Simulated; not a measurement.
# P2, PBE: a self-consistent calculation at fixed positions

Program: an electronic-structure code (development build), plane waves with its own PAW datasets. The system is an isolated atom, molecule or cluster in a periodic box.

## Input

Lengths are in Å, energies in eV and positions fractional. Keys for the starting density, mixing and convergence are left out.

```yaml
crystal:
  lattice:
    - [6.857538, 0.0, 0.0]
    - [0.0, 6.748997, 0.0]
    - [0.0, 0.0, 8.111669]
  atoms:
    - { symbol: P, position: [0.738172, 0.444046, 0.68632] }
    - { symbol: P, position: [0.56826, 0.344101, 0.859379] }
kpoints:
  mp_grid: { grid: [1, 1, 1], shift: [0.0, 0.0, 0.0] }
magnetization:
  spin_polarized: false
scf:
  occupations: { method: fermi_dirac }
  lower_state_search: "off"
hamiltonian:
  pseudopotentials: { kind: paw }
  xc: pbe
basis:
  ecutwfc: 420
```

## Result

- Free energy: -1509.5756 eV per cell, -754.7878 eV per atom (its zero depends on the PAW datasets)
- Energy extrapolated to zero smearing: -1509.5756 eV per cell
- Valence electrons: 10
- k-points at the start of the run: 1
- Spin: not polarised

Electrons near each atom are the smooth valence density's integral over a sphere (radii in Å: P 1.39). The spheres may overlap, only waves up to 11 Å⁻¹ are summed, and the values aren't ionic charges.

| Atom | Electrons |
|---|---|
| P 1 | 4.43 |
| P 2 | 4.43 |

Long-wave Fourier components of the smooth valence density, as its integral over the cell times exp(-iG·r), in electrons:

| h k l | d, Å | Re | Im |
|---|---|---|---|
| 0 0 1 | 8.112 | 1.06 | 7.33 |
| 1 0 0 | 6.857 | -4.01 | 5.76 |
| 0 1 0 | 6.749 | -6.05 | -4.75 |
| 1 0 1 | 5.237 | -6.29 | -3.15 |
| 1 0 -1 | 5.237 | 2.53 | 2.36 |
| 0 1 1 | 5.188 | 3.40 | -5.91 |
| 0 1 -1 | 5.188 | -3.36 | 3.20 |
| 1 1 0 | 4.810 | 4.23 | -1.30 |
| 1 -1 0 | 4.810 | -0.37 | -6.44 |
| 1 1 1 | 4.137 | 2.33 | 4.95 |
| 1 1 -1 | 4.137 | -0.19 | -1.23 |
| 1 -1 1 | 4.137 | 5.33 | -1.09 |
| 1 -1 -1 | 4.137 | -4.15 | -0.36 |
| 0 0 2 | 4.056 | -2.57 | 0.76 |

This state isn't known to be the ground state.
